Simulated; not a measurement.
# Cs4H4, r2SCAN: a self-consistent calculation at fixed positions

Program: an electronic-structure code (development build), plane waves with its own PAW datasets. The cell is disordered. It was generated, and needn't be a real material.

## Input

Lengths are in Å, energies in eV and positions fractional. Keys for the starting density, mixing and convergence are left out.

```yaml
crystal:
  lattice:
    - [6.274901, 1.187577, 1.600293]
    - [-0.065971, 6.487729, -0.659464]
    - [1.317178, -1.327554, 7.30876]
  atoms:
    - { symbol: Cs, position: [0.47785, 0.426896, 0.449748] }
    - { symbol: Cs, position: [0.966929, 0.762259, 0.349062] }
    - { symbol: Cs, position: [0.706051, 0.817339, 0.946201] }
    - { symbol: Cs, position: [0.184037, 0.162367, 0.881657] }
    - { symbol: H, position: [0.96344, 0.363084, 0.470198] }
    - { symbol: H, position: [0.132119, 0.139666, 0.316662] }
    - { symbol: H, position: [0.439935, 0.586471, 0.151411] }
    - { symbol: H, position: [0.012421, 0.339484, 0.647857] }
kpoints:
  mp_grid: { grid: [3, 3, 3], shift: [0.0, 0.5, 0.5] }
magnetization:
  spin_polarized: false
scf:
  occupations: { method: fermi_dirac }
  lower_state_search: "off"
hamiltonian:
  pseudopotentials: { kind: paw }
  xc: r2scan
basis:
  ecutwfc: 500
```

## Result

- Free energy: -22804.8217 eV per cell, -2850.6027 eV per atom (its zero depends on the PAW datasets)
- Energy extrapolated to zero smearing: -22804.7693 eV per cell
- Valence electrons: 40
- k-points at the start of the run: 14
- Spin: not polarised

Electrons near each atom are the smooth valence density's integral over a sphere (radii in Å: Cs 1.40, H 0.66). The spheres may overlap, only waves up to 11 Å⁻¹ are summed, and the values aren't ionic charges.

| Atom | Electrons |
|---|---|
| Cs 1 | 6.68 |
| Cs 2 | 6.68 |
| Cs 3 | 6.68 |
| Cs 4 | 6.68 |
| H 5 | 0.51 |
| H 6 | 0.56 |
| H 7 | 0.61 |
| H 8 | 0.57 |

Long-wave Fourier components of the smooth valence density, as its integral over the cell times exp(-iG·r), in electrons:

| h k l | d, Å | Re | Im |
|---|---|---|---|
| 0 0 1 | 6.545 | -0.41 | -2.04 |
| 0 1 0 | 6.026 | -0.84 | 2.17 |
| 1 0 0 | 5.878 | 2.37 | -0.42 |
| 1 0 1 | 5.785 | 1.84 | 0.41 |
| 0 1 -1 | 5.525 | 3.71 | -1.76 |
| 1 1 0 | 4.946 | -5.05 | 1.98 |
| 1 -1 1 | 4.268 | -2.05 | 6.59 |
| 1 1 1 | 4.085 | -1.82 | -11.2 |
| 1 1 -1 | 3.821 | -13.7 | -0.59 |
| 0 1 1 | 3.807 | 11.4 | 4.74 |
| 1 -1 0 | 3.724 | 13.1 | -1.30 |
| 1 0 -1 | 3.659 | -1.20 | 1.24 |
| 1 0 2 | 3.592 | -4.33 | 5.94 |
| 1 -1 2 | 3.442 | 8.41 | 10.7 |

This state isn't known to be the ground state.
